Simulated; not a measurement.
# Cu2S2Fe2O2, r2SCAN: a self-consistent calculation at fixed positions

Program: an electronic-structure code (development build), plane waves with its own PAW datasets. The cell matches entry 7129253 of the Crystallography Open Database, at 1.048 times its volume per atom.

## Input

Lengths are in Å, energies in eV and positions fractional. Keys for the starting density, mixing and convergence are left out.

```yaml
crystal:
  lattice:
    - [3.882624, 0.0, 0.0]
    - [0.0, 3.882624, 0.0]
    - [0.0, 0.0, 8.782356]
  atoms:
    - { symbol: Cu, position: [0.75, 0.25, 0.5] }
    - { symbol: Cu, position: [0.25, 0.75, 0.5] }
    - { symbol: S, position: [0.25, 0.25, 0.3442] }
    - { symbol: S, position: [0.75, 0.75, 0.6558] }
    - { symbol: Fe, position: [0.25, 0.75, 0.0] }
    - { symbol: Fe, position: [0.75, 0.25, 0.0] }
    - { symbol: O, position: [0.25, 0.25, 0.9256] }
    - { symbol: O, position: [0.75, 0.75, 0.0744] }
kpoints:
  mp_grid: { grid: [5, 5, 2], shift: [0.0, 0.0, 0.5] }
magnetization:
  spin_polarized: false
scf:
  occupations: { method: fermi_dirac, width: 0.1394 }
  lower_state_search: "off"
hamiltonian:
  pseudopotentials: { kind: paw }
  xc: r2scan
basis:
  ecutwfc: 500
```

## Result

- Free energy: -25177.9968 eV per cell, -3147.2496 eV per atom (its zero depends on the PAW datasets)
- Energy extrapolated to zero smearing: -25177.5614 eV per cell
- Valence electrons: 94
- k-points at the start of the run: 6
- Spin: not polarised

Electrons near each atom are the smooth valence density's integral over a sphere (radii in Å: Cu 1.40, S 1.32, Fe 1.40, O 0.95). The spheres may overlap, only waves up to 11 Å⁻¹ are summed, and the values aren't ionic charges.

| Atom | Electrons |
|---|---|
| Cu 1 | 18.60 |
| Cu 2 | 18.60 |
| S 3 | 5.29 |
| S 4 | 5.29 |
| Fe 5 | 15.56 |
| Fe 6 | 15.56 |
| O 7 | 5.60 |
| O 8 | 5.60 |

Long-wave Fourier components of the smooth valence density, as its integral over the cell times exp(-iG·r), in electrons:

| h k l | d, Å | Re | Im |
|---|---|---|---|
| 0 0 1 | 8.782 | -1.92 | 0.00 |
| 0 0 2 | 4.391 | 62.6 | 0.00 |
| 0 1 1 | 3.551 | -1.06 | 0.00 |
| 0 1 -1 | 3.551 | 1.06 | 0.00 |
| 1 0 1 | 3.551 | -1.06 | 0.00 |
| 1 0 -1 | 3.551 | 1.06 | 0.00 |
| 0 0 3 | 2.928 | -0.14 | 0.00 |
| 0 1 2 | 2.909 | 11.5 | 0.00 |
| 0 1 -2 | 2.909 | -11.5 | 0.00 |
| 1 0 2 | 2.909 | 11.5 | 0.00 |
| 1 0 -2 | 2.909 | -11.5 | 0.00 |
| 1 1 0 | 2.745 | 36.7 | 0.00 |
| 1 -1 0 | 2.745 | -36.7 | 0.00 |
| 1 1 1 | 2.620 | -11.2 | 0.00 |

This state isn't known to be the ground state.
